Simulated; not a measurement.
# Ir2K4, a composed functional: a self-consistent calculation at fixed positions

Program: an electronic-structure code (development build), plane waves with its own PAW datasets. The cell is a known structure type with other elements put in, at an estimated volume. It was generated, and needn't be a real material.

## Input

Lengths are in Å, energies in eV and positions fractional. Keys for the starting density, mixing and convergence are left out.

```yaml
crystal:
  lattice:
    - [6.583143, 0.0, 0.0]
    - [0.0, 6.583143, 0.0]
    - [0.0, 0.0, 4.615551]
  atoms:
    - { symbol: Ir, position: [0.0, 0.0, 0.0] }
    - { symbol: Ir, position: [0.5, 0.5, 0.5] }
    - { symbol: K, position: [0.3077, 0.3077, 0.0] }
    - { symbol: K, position: [0.1923, 0.8077, 0.5] }
    - { symbol: K, position: [0.6923, 0.6923, 0.0] }
    - { symbol: K, position: [0.8077, 0.1923, 0.5] }
kpoints:
  mp_grid: { grid: [3, 3, 4], shift: [0.0, 0.0, 0.0] }
magnetization:
  spin_polarized: false
scf:
  occupations: { method: fermi_dirac, width: 0.0521 }
  lower_state_search: "off"
hamiltonian:
  pseudopotentials: { kind: paw }
  xc:
    exchange: { pbe: { weight: 1.0, kappa: 0.652, mu: 0.2528 } }
    correlation: pbesol
basis:
  ecutwfc: 420
```

## Result

- Free energy: -30166.6088 eV per cell, -5027.7681 eV per atom (its zero depends on the PAW datasets)
- Energy extrapolated to zero smearing: -30166.5161 eV per cell
- Valence electrons: 70
- k-points at the start of the run: 9
- Spin: not polarised

Electrons near each atom are the smooth valence density's integral over a sphere (radii in Å: Ir 1.40, K 1.40). The spheres may overlap, only waves up to 11 Å⁻¹ are summed, and the values aren't ionic charges.

| Atom | Electrons |
|---|---|
| Ir 1 | 15.84 |
| Ir 2 | 15.84 |
| K 3 | 7.98 |
| K 4 | 7.98 |
| K 5 | 7.98 |
| K 6 | 7.98 |

Long-wave Fourier components of the smooth valence density, as its integral over the cell times exp(-iG·r), in electrons:

| h k l | d, Å | Re | Im |
|---|---|---|---|
| 1 1 0 | 4.655 | 31.0 | 0.00 |
| 1 -1 0 | 4.655 | 31.0 | 0.00 |
| 0 1 1 | 3.779 | 15.8 | 0.00 |
| 0 1 -1 | 3.779 | 15.8 | 0.00 |
| 1 0 1 | 3.779 | 15.8 | 0.00 |
| 1 0 -1 | 3.779 | 15.8 | 0.00 |
| 0 2 0 | 3.292 | 5.37 | 0.00 |
| 2 0 0 | 3.292 | 5.37 | 0.00 |
| 1 1 1 | 3.277 | -19.0 | 0.00 |
| 1 1 -1 | 3.277 | -19.0 | 0.00 |
| 1 -1 1 | 3.277 | 19.0 | 0.00 |
| 1 -1 -1 | 3.277 | 19.0 | 0.00 |
| 1 2 0 | 2.944 | 12.3 | 0.00 |
| 1 -2 0 | 2.944 | -12.3 | 0.00 |

This state isn't known to be the ground state.
